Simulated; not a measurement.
# Cd3Ga3Sm3, PBE: a self-consistent calculation at fixed positions

Program: an electronic-structure code (development build), plane waves with its own PAW datasets. The cell is a known structure type with other elements put in, then strained and with its atoms displaced. It was generated, and needn't be a real material.

## Input

Lengths are in Å, energies in eV and positions fractional. Keys for the starting density, mixing and convergence are left out.

```yaml
crystal:
  lattice:
    - [3.884847, 6.740526, -0.08846]
    - [-4.042546, 6.831574, -0.133066]
    - [0.027063, -0.077595, 4.686258]
  atoms:
    - { symbol: Cd, position: [0.250128, 0.749963, 0.491304] }
    - { symbol: Cd, position: [0.742809, 0.010573, 0.484458] }
    - { symbol: Cd, position: [0.009839, 0.23924, 0.508008] }
    - { symbol: Ga, position: [0.95151, 0.02846, 0.019336] }
    - { symbol: Ga, position: [0.308577, 0.364164, 0.436514] }
    - { symbol: Ga, position: [0.65885, 0.693794, 0.480589] }
    - { symbol: Sm, position: [0.583576, 0.46644, 0.956802] }
    - { symbol: Sm, position: [0.427523, 0.991593, 0.072222] }
    - { symbol: Sm, position: [0.923213, 0.648291, 0.966302] }
kpoints:
  mp_grid: { grid: [3, 3, 4], shift: [0.0, 0.5, 0.5] }
magnetization:
  spin_polarized: false
scf:
  occupations: { method: fermi_dirac }
  lower_state_search: "off"
hamiltonian:
  pseudopotentials: { kind: paw }
  xc: pbe
basis:
  ecutwfc: 420
```

## Result

- Free energy: -60835.0929 eV per cell, -6759.4548 eV per atom (its zero depends on the PAW datasets)
- Energy extrapolated to zero smearing: -60833.8263 eV per cell
- Valence electrons: 147
- k-points at the start of the run: 18
- Spin: not polarised

Electrons near each atom are the smooth valence density's integral over a sphere (radii in Å: Cd 1.40, Ga 1.40, Sm 1.40). The spheres may overlap, only waves up to 11 Å⁻¹ are summed, and the values aren't ionic charges.

| Atom | Electrons |
|---|---|
| Cd 1 | 18.68 |
| Cd 2 | 18.73 |
| Cd 3 | 18.66 |
| Ga 4 | 11.84 |
| Ga 5 | 11.79 |
| Ga 6 | 12.05 |
| Sm 7 | 13.62 |
| Sm 8 | 13.65 |
| Sm 9 | 13.66 |

Long-wave Fourier components of the smooth valence density, as its integral over the cell times exp(-iG·r), in electrons:

| h k l | d, Å | Re | Im |
|---|---|---|---|
| 0 1 0 | 6.912 | 11.3 | 7.92 |
| 1 1 0 | 6.782 | 6.49 | -2.52 |
| 1 0 0 | 6.776 | 5.93 | 8.62 |
| 0 0 1 | 4.684 | -26.3 | -8.20 |
| 1 2 0 | 3.966 | -1.67 | 9.05 |
| 1 -1 0 | 3.963 | 10.2 | 19.7 |
| 0 1 -1 | 3.925 | -1.91 | 12.1 |
| 1 1 -1 | 3.914 | -5.91 | -7.54 |
| 2 1 0 | 3.889 | 1.86 | -10.4 |
| 1 0 -1 | 3.866 | 1.80 | 4.59 |
| 1 0 1 | 3.840 | -10.4 | 15.6 |
| 0 1 1 | 3.832 | -4.80 | -4.95 |
| 1 1 1 | 3.797 | -0.51 | 3.13 |
| 0 2 0 | 3.456 | 1.31 | -8.41 |

This state isn't known to be the ground state.
